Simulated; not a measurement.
# O4Pr2, a composed functional: a self-consistent calculation at fixed positions

Program: an electronic-structure code (development build), plane waves with its own PAW datasets. The cell is a known structure type with other elements put in, at an estimated volume. It was generated, and needn't be a real material.

## Input

Lengths are in Å, energies in eV and positions fractional. Keys for the starting density, mixing and convergence are left out.

```yaml
crystal:
  lattice:
    - [2.68247, 2.68247, 5.36494]
    - [5.36494, 2.68247, 2.68247]
    - [2.68247, 5.36494, 2.68247]
  atoms:
    - { symbol: O, position: [0.125, 0.125, 0.125] }
    - { symbol: O, position: [0.625, 0.625, 0.625] }
    - { symbol: O, position: [0.375, 0.375, 0.375] }
    - { symbol: O, position: [0.875, 0.875, 0.875] }
    - { symbol: Pr, position: [0.0, 0.0, 0.0], spin: 2.0 }
    - { symbol: Pr, position: [0.5, 0.5, 0.5], spin: 2.0 }
kpoints:
  mp_grid: { grid: [6, 6, 6], shift: [0.0, 0.0, 0.0] }
magnetization:
  spin_polarized: true
scf:
  occupations: { method: fermi_dirac }
hamiltonian:
  pseudopotentials: { kind: paw }
  xc: { exchange: r2scan, correlation: pbe }
basis:
  ecutwfc: 500
```

## Result

- Free energy: -16180.0005 eV per cell, -2696.6668 eV per atom (its zero depends on the PAW datasets)
- Energy extrapolated to zero smearing: -16179.9745 eV per cell
- Valence electrons: 50
- k-points at the start of the run: 112 (the crystal's symmetry wasn't imposed)
- Spin: collinear
- Total spin moment of the cell: about 2.0 μB

Electrons near each atom are the smooth valence density's integral over a sphere (radii in Å: O 0.95, Pr 1.40). The spheres may overlap, only waves up to 11 Å⁻¹ are summed, and the values aren't ionic charges. The spin moments are the program's own, from other spheres that don't overlap.

| Atom | Electrons | Spin moment, μB |
|---|---|---|
| O 1 | 5.75 | -0.10 |
| O 2 | 5.74 | -0.12 |
| O 3 | 5.74 | -0.12 |
| O 4 | 5.75 | -0.10 |
| Pr 5 | 10.51 | 1.16 |
| Pr 6 | 10.51 | 1.14 |

Long-wave Fourier components of the smooth valence density, as its integral over the cell times exp(-iG·r), in electrons:

| h k l | d, Å | Re | Im |
|---|---|---|---|
| 0 1 1 | 3.097 | 11.6 | 0.00 |
| 1 0 1 | 3.097 | 11.6 | 0.00 |
| 1 1 0 | 3.097 | 11.6 | 0.00 |
| 2 2 2 | 3.097 | 11.6 | 0.00 |
| 1 1 2 | 2.683 | -7.65 | 0.00 |
| 1 2 1 | 2.683 | -7.64 | 0.00 |
| 2 1 1 | 2.683 | -7.64 | 0.00 |
| 3 3 3 | 2.065 | 0.02 | 0.00 |
| 0 1 -1 | 1.897 | 15.1 | 0.00 |
| 1 0 -1 | 1.897 | 15.1 | 0.00 |
| 1 -1 0 | 1.897 | 15.1 | 0.00 |
| 2 3 3 | 1.897 | 15.1 | 0.00 |
| 3 2 3 | 1.897 | 15.1 | 0.00 |
| 3 3 2 | 1.897 | 15.0 | 0.00 |

This state isn't known to be the ground state. An open f shell has many self-consistent states, and a run often ends in a higher one.
